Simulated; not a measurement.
# Zn3Ti, PBE with spin-orbit coupling: a self-consistent calculation at fixed positions

Program: an electronic-structure code (development build), plane waves with its own PAW datasets. The cell is strained, with displaced atoms. It was generated, and needn't be a real material.

## Input

Lengths are in Å, energies in eV and positions fractional. Keys for the starting density, mixing and convergence are left out.

```yaml
crystal:
  lattice:
    - [3.941081, 0.035613, -0.003871]
    - [0.035613, 4.012068, -0.027132]
    - [-0.003871, -0.027132, 3.911403]
  atoms:
    - { symbol: Zn, position: [0.990881, 0.518069, 0.499267] }
    - { symbol: Zn, position: [0.494319, 0.002526, 0.502372] }
    - { symbol: Zn, position: [0.501142, 0.502077, 0.01784] }
    - { symbol: Ti, position: [0.017975, 0.991383, 0.99243], spin: 1, spin_axis: [-0.00099, -0.00694, 0.99998] }
kpoints:
  mp_grid: { grid: [5, 5, 5], shift: [0.0, 0.0, 0.0] }
magnetization:
  noncollinear: true
  spin_orbit: true
scf:
  occupations: { method: fermi_dirac }
hamiltonian:
  pseudopotentials: { kind: paw_fr }
  xc: pbe
basis:
  ecutwfc: 420
```

## Result

- Free energy: -12457.7564 eV per cell, -3114.4391 eV per atom (its zero depends on the PAW datasets)
- Energy extrapolated to zero smearing: -12457.6978 eV per cell
- Valence electrons: 48
- k-points at the start of the run: 125
- Spin: spinor wavefunctions, with every site's spin moment under 0.01 μB

Electrons near each atom are the smooth valence density's integral over a sphere (radii in Å: Zn 1.40, Ti 1.40). The spheres may overlap, only waves up to 11 Å⁻¹ are summed, and the values aren't ionic charges.

| Atom | Electrons |
|---|---|
| Zn 1 | 11.34 |
| Zn 2 | 11.35 |
| Zn 3 | 11.34 |
| Ti 4 | 10.78 |

Long-wave Fourier components of the smooth valence density, as its integral over the cell times exp(-iG·r), in electrons:

| h k l | d, Å | Re | Im |
|---|---|---|---|
| 0 1 0 | 4.011 | -0.75 | 1.56 |
| 1 0 0 | 3.941 | -0.90 | -0.72 |
| 0 0 1 | 3.911 | -0.91 | -0.55 |
| 1 1 0 | 2.837 | -1.26 | -0.27 |
| 0 1 -1 | 2.820 | -1.29 | -1.71 |
| 1 -1 0 | 2.786 | -1.26 | -2.89 |
| 0 1 1 | 2.781 | -1.32 | 1.07 |
| 1 0 -1 | 2.778 | -1.35 | -1.95 |
| 1 0 1 | 2.773 | -1.25 | 0.18 |
| 1 1 -1 | 2.308 | 26.9 | -0.13 |
| 1 1 1 | 2.284 | 26.6 | -1.32 |
| 1 -1 1 | 2.278 | 26.5 | 0.08 |
| 1 -1 -1 | 2.260 | 26.2 | 1.28 |
| 0 2 0 | 2.006 | 23.7 | -1.28 |

This state isn't known to be the ground state.
